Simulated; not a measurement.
# Ga7Se8, LDA: a self-consistent calculation at fixed positions

Program: an electronic-structure code (development build), plane waves with its own PAW datasets. The cell is a crystal's, with a point defect. It was generated, and needn't be a real material.

## Input

Lengths are in Å, energies in eV and positions fractional. Keys for the starting density, mixing and convergence are left out.

```yaml
crystal:
  lattice:
    - [3.737303, 0.001942, 0.037466]
    - [-1.86697, 3.125589, -0.048407]
    - [0.319187, -0.291905, 32.111386]
  atoms:
    - { symbol: Ga, position: [0.016085, 0.979656, 0.039199] }
    - { symbol: Ga, position: [0.999971, 0.004172, 0.541292] }
    - { symbol: Se, position: [0.67477, 0.323491, 0.926279] }
    - { symbol: Se, position: [0.354833, 0.665644, 0.424458] }
    - { symbol: Ga, position: [0.360808, 0.69862, 0.213581] }
    - { symbol: Ga, position: [0.670436, 0.334877, 0.711103] }
    - { symbol: Ga, position: [0.317566, 0.658036, 0.285471] }
    - { symbol: Ga, position: [0.668369, 0.358111, 0.787104] }
    - { symbol: Ga, position: [0.022923, 0.989946, 0.459717] }
    - { symbol: Se, position: [0.005242, 0.009257, 0.177745] }
    - { symbol: Se, position: [0.99823, 0.005298, 0.678809] }
    - { symbol: Se, position: [0.013505, 0.023341, 0.330427] }
    - { symbol: Se, position: [0.05236, 0.026937, 0.829683] }
    - { symbol: Se, position: [0.655407, 0.324443, 0.075459] }
    - { symbol: Se, position: [0.311571, 0.647313, 0.573546] }
kpoints:
  mp_grid: { grid: [6, 6, 1], shift: [0.0, 0.0, 0.0] }
magnetization:
  spin_polarized: false
scf:
  occupations: { method: cold, width: 0.0433 }
  lower_state_search: "off"
hamiltonian:
  pseudopotentials: { kind: paw }
  xc: lda
basis:
  ecutwfc: 420
```

## Result

- Free energy: -69018.4511 eV per cell, -4601.2301 eV per atom (its zero depends on the PAW datasets)
- Energy extrapolated to zero smearing: -69018.4503 eV per cell
- Valence electrons: 219
- k-points at the start of the run: 20
- Spin: not polarised

Electrons near each atom are the smooth valence density's integral over a sphere (radii in Å: Ga 1.40, Se 1.40). The spheres may overlap, only waves up to 11 Å⁻¹ are summed, and the values aren't ionic charges.

| Atom | Electrons |
|---|---|
| Ga 1 | 12.03 |
| Ga 2 | 12.32 |
| Se 3 | 14.45 |
| Se 4 | 15.13 |
| Ga 5 | 12.32 |
| Ga 6 | 12.37 |
| Ga 7 | 12.11 |
| Ga 8 | 12.11 |
| Ga 9 | 12.21 |
| Se 10 | 15.11 |
| Se 11 | 15.19 |
| Se 12 | 14.99 |
| Se 13 | 14.99 |
| Se 14 | 15.11 |
| Se 15 | 15.23 |

Long-wave Fourier components of the smooth valence density, as its integral over the cell times exp(-iG·r), in electrons:

| h k l | d, Å | Re | Im |
|---|---|---|---|
| 0 0 1 | 32.102 | -12.5 | -3.40 |
| 0 0 2 | 16.051 | -11.2 | -4.56 |
| 0 0 3 | 10.701 | -8.66 | -8.28 |
| 0 0 4 | 8.026 | 10.7 | -7.77 |
| 0 0 5 | 6.420 | -2.99 | -10.5 |
| 0 0 6 | 5.350 | -5.84 | -19.8 |
| 0 0 7 | 4.586 | 3.22 | -6.49 |
| 0 0 8 | 4.013 | -105 | -1.41 |
| 0 0 9 | 3.567 | 7.32 | -9.77 |
| 0 0 10 | 3.210 | -1.08 | -3.48 |
| 1 0 0 | 3.209 | 31.2 | -6.67 |
| 1 -1 0 | 3.206 | 32.5 | -3.61 |
| 1 -1 1 | 3.198 | 22.1 | -38.4 |
| 1 0 1 | 3.196 | -39.6 | 33.9 |

This state isn't known to be the ground state.
